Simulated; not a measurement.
# Pb4Ge6Li4, a composed functional: a self-consistent calculation at fixed positions

Program: an electronic-structure code (development build), plane waves with its own PAW datasets. The cell is a known structure type with other elements put in, at an estimated volume. It was generated, and needn't be a real material.

## Input

Lengths are in Å, energies in eV and positions fractional. Keys for the starting density, mixing and convergence are left out.

```yaml
crystal:
  lattice:
    - [4.458434, 0.0, 0.0]
    - [2.229217, -9.348139, 0.0]
    - [0.0, 0.0, -6.895612]
  atoms:
    - { symbol: Pb, position: [0.44819, 0.10362, 0.75] }
    - { symbol: Pb, position: [0.55181, 0.89638, 0.25] }
    - { symbol: Pb, position: [0.65983, 0.68034, 0.75] }
    - { symbol: Pb, position: [0.34017, 0.31966, 0.25] }
    - { symbol: Ge, position: [0.06051, 0.87898, 0.93006] }
    - { symbol: Ge, position: [0.93949, 0.12102, 0.43006] }
    - { symbol: Ge, position: [0.93949, 0.12102, 0.06994] }
    - { symbol: Ge, position: [0.06051, 0.87898, 0.56994] }
    - { symbol: Ge, position: [0.28014, 0.43972, 0.75] }
    - { symbol: Ge, position: [0.71986, 0.56028, 0.25] }
    - { symbol: Li, position: [0.1898, 0.6204, 0.44] }
    - { symbol: Li, position: [0.8102, 0.3796, 0.94] }
    - { symbol: Li, position: [0.8102, 0.3796, 0.56] }
    - { symbol: Li, position: [0.1898, 0.6204, 0.06] }
kpoints:
  mp_grid: { grid: [4, 2, 3], shift: [0.0, 0.0, 0.5] }
magnetization:
  spin_polarized: false
scf:
  occupations: { method: fermi_dirac }
  lower_state_search: "off"
hamiltonian:
  pseudopotentials: { kind: paw }
  xc: { exchange: r2scan, correlation: pbesol }
basis:
  ecutwfc: 500
```

## Result

- Free energy: -74412.9663 eV per cell, -5315.2119 eV per atom (its zero depends on the PAW datasets)
- Energy extrapolated to zero smearing: -74412.8693 eV per cell
- Valence electrons: 152
- k-points at the start of the run: 12
- Spin: not polarised

Electrons near each atom are the smooth valence density's integral over a sphere (radii in Å: Pb 1.40, Ge 1.40, Li 1.40). The spheres may overlap, only waves up to 11 Å⁻¹ are summed, and the values aren't ionic charges.

| Atom | Electrons |
|---|---|
| Pb 1 | 11.94 |
| Pb 2 | 11.94 |
| Pb 3 | 11.99 |
| Pb 4 | 11.99 |
| Ge 5 | 13.02 |
| Ge 6 | 13.02 |
| Ge 7 | 13.02 |
| Ge 8 | 13.02 |
| Ge 9 | 12.89 |
| Ge 10 | 12.89 |
| Li 11 | 2.83 |
| Li 12 | 2.83 |
| Li 13 | 2.83 |
| Li 14 | 2.83 |

Long-wave Fourier components of the smooth valence density, as its integral over the cell times exp(-iG·r), in electrons:

| h k l | d, Å | Re | Im |
|---|---|---|---|
| 0 1 0 | 9.348 | 15.3 | 0.00 |
| 0 1 1 | 5.549 | -9.56 | 0.00 |
| 0 1 -1 | 5.549 | 9.56 | 0.00 |
| 0 2 0 | 4.674 | 12.2 | 0.00 |
| 1 0 0 | 4.337 | 11.9 | 0.00 |
| 1 1 0 | 4.337 | 11.9 | 0.00 |
| 0 2 1 | 3.869 | -4.79 | 0.00 |
| 0 2 -1 | 3.869 | 4.79 | 0.00 |
| 1 0 1 | 3.671 | 15.8 | 0.00 |
| 1 0 -1 | 3.671 | -15.8 | 0.00 |
| 1 1 1 | 3.671 | -15.7 | 0.00 |
| 1 1 -1 | 3.671 | 15.7 | 0.00 |
| 1 2 0 | 3.626 | 29.6 | 0.00 |
| 1 -1 0 | 3.626 | 29.6 | 0.00 |

This state isn't known to be the ground state.
